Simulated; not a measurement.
# F6TlPd, B3LYP: a self-consistent calculation at fixed positions

Program: an electronic-structure code (development build), plane waves with its own PAW datasets. The cell is a known structure type with other elements put in, then strained and with its atoms displaced. It was generated, and needn't be a real material.

## Input

Lengths are in Å, energies in eV and positions fractional. Keys for the starting density, mixing and convergence are left out.

```yaml
crystal:
  lattice:
    - [5.13174, 0.011419, -0.006219]
    - [-2.555981, 4.47084, -0.012976]
    - [-2.568445, 1.468936, 4.858991]
  atoms:
    - { symbol: F, position: [0.278925, 0.120004, 0.709979] }
    - { symbol: F, position: [0.884416, 0.401367, 0.747937] }
    - { symbol: F, position: [0.601516, 0.741312, 0.743624] }
    - { symbol: F, position: [0.747405, 0.932294, 0.21177] }
    - { symbol: F, position: [0.097214, 0.588017, 0.185595] }
    - { symbol: F, position: [0.485992, 0.278688, 0.269302] }
    - { symbol: Tl, position: [0.491512, 0.511515, 0.399275] }
    - { symbol: Pd, position: [0.055596, 0.101607, 0.974065] }
kpoints:
  mp_grid: { grid: [3, 3, 2], shift: [0, 0, 0] }
magnetization:
  spin_polarized: false
scf:
  occupations: { method: fermi_dirac }
hamiltonian:
  pseudopotentials: { kind: paw }
  xc: b3lyp
basis:
  ecutwfc: 420
```

## Result

The hybrid ran on the mesh above. Its free energy and density were then corrected to a 4×4×4 mesh, by adding the change that a BLYP run showed between the two meshes.

- Free energy: -23298.7407 eV per cell, -2912.3426 eV per atom (its zero depends on the PAW datasets)
- Valence electrons: 73
- k-points at the start of the run: 10
- Spin: not polarised

Electrons near each atom are the smooth valence density's integral over a sphere (radii in Å: F 0.96, Tl 1.40, Pd 1.40). The spheres may overlap, only waves up to 11 Å⁻¹ are summed, and the values aren't ionic charges.

| Atom | Electrons |
|---|---|
| F 1 | 6.66 |
| F 2 | 6.75 |
| F 3 | 6.60 |
| F 4 | 6.74 |
| F 5 | 6.73 |
| F 6 | 7.01 |
| Tl 7 | 12.45 |
| Pd 8 | 17.01 |

Long-wave Fourier components of the smooth valence density, as its integral over the cell times exp(-iG·r), in electrons:

| h k l | d, Å | Re | Im |
|---|---|---|---|
| 0 0 1 | 4.861 | 8.04 | -2.66 |
| 0 1 0 | 4.288 | 0.64 | -9.52 |
| 1 0 0 | 4.259 | 1.42 | -1.38 |
| 1 -1 -1 | 4.249 | 2.05 | 6.58 |
| 1 0 -1 | 3.815 | 21.1 | -9.59 |
| 0 1 1 | 3.803 | 17.9 | 1.34 |
| 1 -1 0 | 3.797 | 20.0 | 3.85 |
| 0 1 -1 | 2.837 | 10.3 | -8.67 |
| 1 -1 -2 | 2.817 | 11.4 | -7.07 |
| 1 0 1 | 2.815 | 18.6 | 3.40 |
| 1 1 0 | 2.585 | -0.20 | -6.30 |
| 1 -2 -1 | 2.575 | -1.35 | 5.95 |
| 2 -1 -1 | 2.566 | -2.03 | -0.27 |
| 1 0 -2 | 2.447 | 10.2 | -1.35 |

This state isn't known to be the ground state.
